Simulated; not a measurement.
# F8Li4Cs4, PBE: a self-consistent calculation at fixed positions

Program: an electronic-structure code (development build), plane waves with its own PAW datasets. The cell matches entry 4343820 of the Crystallography Open Database, at 0.971 times its volume per atom.

## Input

Lengths are in Å, energies in eV and positions fractional. Keys for the starting density, mixing and convergence are left out.

```yaml
crystal:
  lattice:
    - [5.951497, 0.0, 0.0]
    - [2.975748, -5.763346, 0.0]
    - [0.114514, 0.0, -8.099561]
  atoms:
    - { symbol: F, position: [0.663, 0.674, 0.75] }
    - { symbol: F, position: [0.337, 0.326, 0.25] }
    - { symbol: Li, position: [0.459, 0.582, 0.638] }
    - { symbol: Li, position: [0.959, 0.582, 0.862] }
    - { symbol: Li, position: [0.541, 0.418, 0.362] }
    - { symbol: Li, position: [0.041, 0.418, 0.138] }
    - { symbol: Cs, position: [0.6617, 0.1822, 0.9275] }
    - { symbol: Cs, position: [0.1561, 0.1822, 0.5725] }
    - { symbol: Cs, position: [0.3383, 0.8178, 0.0725] }
    - { symbol: Cs, position: [0.8439, 0.8178, 0.4275] }
    - { symbol: F, position: [0.151, 0.698, 0.75] }
    - { symbol: F, position: [0.849, 0.302, 0.25] }
    - { symbol: F, position: [0.601, 0.286, 0.577] }
    - { symbol: F, position: [0.113, 0.286, 0.923] }
    - { symbol: F, position: [0.399, 0.714, 0.423] }
    - { symbol: F, position: [0.887, 0.714, 0.077] }
kpoints:
  mp_grid: { grid: [4, 3, 3], shift: [0.0, 0.5, 0.0] }
magnetization:
  spin_polarized: false
scf:
  occupations: { method: fermi_dirac }
  lower_state_search: "off"
hamiltonian:
  pseudopotentials: { kind: paw }
  xc: pbe
basis:
  ecutwfc: 420
```

## Result

- Free energy: -29991.0795 eV per cell, -1874.4425 eV per atom (its zero depends on the PAW datasets)
- Energy extrapolated to zero smearing: -29991.0795 eV per cell
- Valence electrons: 104
- k-points at the start of the run: 19
- Spin: not polarised

Electrons near each atom are the smooth valence density's integral over a sphere (radii in Å: F 0.96, Li 1.40, Cs 1.40). The spheres may overlap, only waves up to 11 Å⁻¹ are summed, and the values aren't ionic charges.

| Atom | Electrons |
|---|---|
| F 1 | 6.71 |
| F 2 | 6.71 |
| Li 3 | 4.42 |
| Li 4 | 4.42 |
| Li 5 | 4.42 |
| Li 6 | 4.42 |
| Cs 7 | 6.71 |
| Cs 8 | 6.71 |
| Cs 9 | 6.71 |
| Cs 10 | 6.71 |
| F 11 | 6.71 |
| F 12 | 6.71 |
| F 13 | 6.73 |
| F 14 | 6.73 |
| F 15 | 6.73 |
| F 16 | 6.73 |

Long-wave Fourier components of the smooth valence density, as its integral over the cell times exp(-iG·r), in electrons:

| h k l | d, Å | Re | Im |
|---|---|---|---|
| 0 1 0 | 5.763 | -14.5 | 0.00 |
| 1 0 0 | 5.288 | 0.58 | 0.00 |
| 1 1 0 | 5.288 | 0.58 | 0.00 |
| 0 1 1 | 4.696 | -6.77 | 0.00 |
| 0 1 -1 | 4.696 | 6.77 | 0.00 |
| 1 0 1 | 4.453 | 13.0 | 0.00 |
| 1 1 1 | 4.453 | -13.0 | 0.00 |
| 1 0 -1 | 4.402 | 13.6 | 0.00 |
| 1 1 -1 | 4.402 | -13.6 | 0.00 |
| 0 0 2 | 4.050 | -0.69 | 0.00 |
| 0 1 2 | 3.313 | 11.0 | 0.00 |
| 0 1 -2 | 3.313 | 11.0 | 0.00 |
| 1 0 2 | 3.235 | -0.16 | 0.00 |
| 1 1 2 | 3.235 | -0.16 | 0.00 |

This state isn't known to be the ground state.
